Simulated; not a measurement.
# Li6Ru2, r2SCAN: a self-consistent calculation at fixed positions

Program: an electronic-structure code (development build), plane waves with its own PAW datasets. The cell is a known structure type with other elements put in, at an estimated volume. It was generated, and needn't be a real material.

## Input

Lengths are in Å, energies in eV and positions fractional. Keys for the starting density, mixing and convergence are left out.

```yaml
crystal:
  lattice:
    - [2.91840584, 0.0, 0.0]
    - [1.45920292, -4.60898134, 0.0]
    - [0.0, 0.0, -7.74322277]
  atoms:
    - { symbol: Li, position: [0.0778, 0.8444, 0.75] }
    - { symbol: Li, position: [0.9222, 0.1556, 0.25] }
    - { symbol: Li, position: [0.3678, 0.2644, 0.9467] }
    - { symbol: Li, position: [0.6322, 0.7356, 0.4467] }
    - { symbol: Li, position: [0.6322, 0.7356, 0.0533] }
    - { symbol: Li, position: [0.3678, 0.2644, 0.5533] }
    - { symbol: Ru, position: [0.778, 0.444, 0.75] }
    - { symbol: Ru, position: [0.222, 0.556, 0.25] }
kpoints:
  mp_grid: { grid: [6, 4, 3], shift: [0.5, 0.0, 0.0] }
magnetization:
  spin_polarized: false
scf:
  occupations: { method: gaussian, width: 0.0402 }
  lower_state_search: "off"
hamiltonian:
  pseudopotentials: { kind: paw }
  xc: r2scan
basis:
  ecutwfc: 500
```

## Result

- Free energy: -13007.3953 eV per cell, -1625.9244 eV per atom (its zero depends on the PAW datasets)
- Energy extrapolated to zero smearing: -13007.3932 eV per cell
- Valence electrons: 50
- k-points at the start of the run: 24
- Spin: not polarised

Electrons near each atom are the smooth valence density's integral over a sphere (radii in Å: Li 1.40, Ru 1.40). The spheres may overlap, only waves up to 11 Å⁻¹ are summed, and the values aren't ionic charges.

| Atom | Electrons |
|---|---|
| Li 1 | 3.14 |
| Li 2 | 3.14 |
| Li 3 | 3.32 |
| Li 4 | 3.32 |
| Li 5 | 3.32 |
| Li 6 | 3.32 |
| Ru 7 | 15.23 |
| Ru 8 | 15.23 |

Long-wave Fourier components of the smooth valence density, as its integral over the cell times exp(-iG·r), in electrons:

| h k l | d, Å | Re | Im |
|---|---|---|---|
| 0 1 0 | 4.609 | -22.6 | 0.00 |
| 0 1 1 | 3.961 | 7.51 | 0.00 |
| 0 1 -1 | 3.961 | -7.51 | 0.00 |
| 0 0 2 | 3.872 | -21.2 | 0.00 |
| 0 1 2 | 2.965 | 15.2 | 0.00 |
| 0 1 -2 | 2.965 | 15.2 | 0.00 |
| 1 0 0 | 2.782 | 1.59 | 0.00 |
| 1 1 0 | 2.782 | 1.59 | 0.00 |
| 1 0 1 | 2.618 | -13.4 | 0.00 |
| 1 0 -1 | 2.618 | 13.4 | 0.00 |
| 1 1 1 | 2.618 | 13.4 | 0.00 |
| 1 1 -1 | 2.618 | -13.4 | 0.00 |
| 0 2 0 | 2.304 | 3.24 | 0.00 |
| 1 0 2 | 2.259 | -8.49 | 0.00 |

This state isn't known to be the ground state.
